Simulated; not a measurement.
# La2Hg4, r2SCAN: a self-consistent calculation at fixed positions

Program: an electronic-structure code (development build), plane waves with its own PAW datasets. The cell is a slab in vacuum. It was generated, and needn't be a real material.

## Input

Lengths are in Å, energies in eV and positions fractional. Keys for the starting density, mixing and convergence are left out.

```yaml
crystal:
  lattice:
    - [4.862874, 0.0, 0.0]
    - [2.394752, 4.258097, 0.0]
    - [0.0, 0.0, 14.475654]
  atoms:
    - { symbol: La, position: [0.010866, 0.988405, 0.058412] }
    - { symbol: La, position: [0.975071, 0.012417, 0.310517] }
    - { symbol: Hg, position: [0.373728, 0.293378, 0.177986] }
    - { symbol: Hg, position: [0.331582, 0.317207, 0.43804] }
    - { symbol: Hg, position: [0.686092, 0.669337, 0.168667] }
    - { symbol: Hg, position: [0.63998, 0.708409, 0.436209] }
kpoints:
  mp_grid: { grid: [4, 4, 1], shift: [0.0, 0.0, 0.0] }
magnetization:
  spin_polarized: false
scf:
  occupations: { method: methfessel_paxton, width: 0.0113 }
  lower_state_search: "off"
hamiltonian:
  pseudopotentials: { kind: paw }
  xc: r2scan
basis:
  ecutwfc: 500
```

## Result

- Free energy: -67841.2106 eV per cell, -11306.8684 eV per atom (its zero depends on the PAW datasets)
- Energy extrapolated to zero smearing: -67841.2106 eV per cell
- Valence electrons: 102
- k-points at the start of the run: 10
- Spin: not polarised

Electrons near each atom are the smooth valence density's integral over a sphere (radii in Å: La 1.40, Hg 1.40). The spheres may overlap, only waves up to 11 Å⁻¹ are summed, and the values aren't ionic charges.

| Atom | Electrons |
|---|---|
| La 1 | 8.15 |
| La 2 | 8.15 |
| Hg 3 | 18.76 |
| Hg 4 | 18.67 |
| Hg 5 | 18.76 |
| Hg 6 | 18.67 |

Long-wave Fourier components of the smooth valence density, as its integral over the cell times exp(-iG·r), in electrons:

| h k l | d, Å | Re | Im |
|---|---|---|---|
| 0 0 1 | 14.476 | -12.2 | -63.2 |
| 0 0 2 | 7.238 | 5.03 | -4.16 |
| 0 0 3 | 4.825 | -35.4 | -30.0 |
| 0 1 0 | 4.258 | -9.93 | -0.59 |
| 1 0 0 | 4.239 | -22.4 | 2.29 |
| 1 1 0 | 4.207 | -23.4 | 1.59 |
| 0 1 1 | 4.085 | 5.75 | 6.45 |
| 0 1 -1 | 4.085 | 8.58 | -6.43 |
| 1 0 1 | 4.068 | 14.2 | 16.8 |
| 1 0 -1 | 4.068 | 8.69 | -11.0 |
| 1 1 1 | 4.040 | 13.4 | 14.1 |
| 1 1 -1 | 4.040 | 10.0 | -14.5 |
| 0 1 2 | 3.670 | -1.10 | 5.16 |
| 0 1 -2 | 3.670 | -0.28 | 0.73 |

This state isn't known to be the ground state.
